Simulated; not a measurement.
# Rh3Pa, a composed functional: a self-consistent calculation at fixed positions

Program: an electronic-structure code (development build), plane waves with its own PAW datasets. The cell is strained, with displaced atoms. It was generated, and needn't be a real material.

## Input

Lengths are in Å, energies in eV and positions fractional. Keys for the starting density, mixing and convergence are left out.

```yaml
crystal:
  lattice:
    - [4.11627, -0.030197, 0.004995]
    - [-0.030197, 4.039214, -0.044659]
    - [0.004995, -0.044659, 4.060397]
  atoms:
    - { symbol: Rh, position: [0.992572, 0.472048, 0.472855] }
    - { symbol: Rh, position: [0.568233, 0.035302, 0.454656] }
    - { symbol: Rh, position: [0.530222, 0.507318, 0.07588] }
    - { symbol: Pa, position: [0.010567, 0.985635, 0.002461] }
kpoints:
  mp_grid: { grid: [3, 3, 3], shift: [0, 0, 0] }
magnetization:
  spin_polarized: false
scf:
  occupations: { method: fermi_dirac }
hamiltonian:
  pseudopotentials: { kind: paw }
  xc:
    exchange: hjs_pbesol
    correlation: pbesol
    exx: { coeff: 0.205, omega: 0.282 }
basis:
  ecutwfc: 420
```

## Result

The hybrid ran on the mesh above. Its free energy and density were then corrected to a 5×5×5 mesh, by adding the change that a PBEsol run showed between the two meshes.

- Free energy: -32571.6035 eV per cell, -8142.9009 eV per atom (its zero depends on the PAW datasets)
- Valence electrons: 64
- k-points at the start of the run: 14
- Spin: not polarised

Electrons near each atom are the smooth valence density's integral over a sphere (radii in Å: Rh 1.40, Pa 1.40). The spheres may overlap, only waves up to 11 Å⁻¹ are summed, and the values aren't ionic charges.

| Atom | Electrons |
|---|---|
| Rh 1 | 16.58 |
| Rh 2 | 16.64 |
| Rh 3 | 16.58 |
| Pa 4 | 9.86 |

Long-wave Fourier components of the smooth valence density, as its integral over the cell times exp(-iG·r), in electrons:

| h k l | d, Å | Re | Im |
|---|---|---|---|
| 1 0 0 | 4.116 | -4.52 | 8.14 |
| 0 0 1 | 4.060 | -6.68 | -12.1 |
| 0 1 0 | 4.038 | -6.10 | -3.90 |
| 1 -1 0 | 2.904 | -5.93 | 1.41 |
| 0 1 -1 | 2.895 | -3.87 | 1.29 |
| 1 0 1 | 2.893 | -3.75 | 2.31 |
| 1 0 -1 | 2.887 | -8.15 | -8.57 |
| 1 1 0 | 2.861 | -4.02 | 1.68 |
| 0 1 1 | 2.832 | -5.32 | 8.14 |
| 1 -1 1 | 2.382 | 26.4 | -4.37 |
| 1 1 -1 | 2.354 | 23.9 | -4.21 |
| 1 -1 -1 | 2.343 | 25.6 | -4.04 |
| 1 1 1 | 2.324 | 23.9 | -5.12 |
| 2 0 0 | 2.058 | 19.6 | -7.38 |

This state isn't known to be the ground state.
